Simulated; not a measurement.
# NdSbO2, r2SCAN: a self-consistent calculation at fixed positions

Program: an electronic-structure code (development build), plane waves with its own PAW datasets. The cell is a known structure type with other elements put in, at an estimated volume. It was generated, and needn't be a real material.

## Input

Lengths are in Å, energies in eV and positions fractional. Keys for the starting density, mixing and convergence are left out.

```yaml
crystal:
  lattice:
    - [1.714368, 2.969372, 0.0]
    - [-1.714368, 2.969372, 0.0]
    - [0.0, -1.979581, 6.151244]
  atoms:
    - { symbol: Nd, position: [0.5, 0.5, 0.5] }
    - { symbol: Sb, position: [0.0, 0.0, 0.0] }
    - { symbol: O, position: [0.22, 0.22, 0.66] }
    - { symbol: O, position: [0.78, 0.78, 0.34] }
kpoints:
  mp_grid: { grid: [6, 6, 3], shift: [0.5, 0.5, 0.0] }
magnetization:
  spin_polarized: false
scf:
  occupations: { method: methfessel_paxton, width: 0.0967 }
  lower_state_search: standard
hamiltonian:
  pseudopotentials: { kind: paw }
  xc: r2scan
basis:
  ecutwfc: 500
```

## Result

- Free energy: -14981.2433 eV per cell, -3745.3108 eV per atom (its zero depends on the PAW datasets)
- Energy extrapolated to zero smearing: -14981.2426 eV per cell
- Valence electrons: 41
- k-points at the start of the run: 33
- Spin: not polarised

Electrons near each atom are the smooth valence density's integral over a sphere (radii in Å: Nd 1.40, Sb 1.40, O 0.95). The spheres may overlap, only waves up to 11 Å⁻¹ are summed, and the values aren't ionic charges.

| Atom | Electrons |
|---|---|
| Nd 1 | 11.96 |
| Sb 2 | 12.84 |
| O 3 | 5.74 |
| O 4 | 5.74 |

Long-wave Fourier components of the smooth valence density, as its integral over the cell times exp(-iG·r), in electrons:

| h k l | d, Å | Re | Im |
|---|---|---|---|
| 0 0 1 | 6.151 | -4.49 | 0.00 |
| 0 0 2 | 3.076 | 12.0 | 0.00 |
| 0 1 0 | 2.932 | 3.91 | 0.00 |
| 1 0 0 | 2.932 | 3.91 | 0.00 |
| 1 1 -1 | 2.932 | 3.90 | 0.00 |
| 0 1 -1 | 2.827 | 6.28 | 0.00 |
| 1 1 0 | 2.827 | 6.28 | 0.00 |
| 1 0 -1 | 2.827 | 6.28 | 0.00 |
| 0 1 1 | 2.497 | 18.1 | 0.00 |
| 1 1 -2 | 2.497 | 18.2 | 0.00 |
| 1 0 1 | 2.497 | 18.1 | 0.00 |
| 0 1 -2 | 2.314 | 8.49 | 0.00 |
| 1 0 -2 | 2.314 | 8.49 | 0.00 |
| 1 1 1 | 2.314 | 8.50 | 0.00 |

This state isn't known to be the ground state.
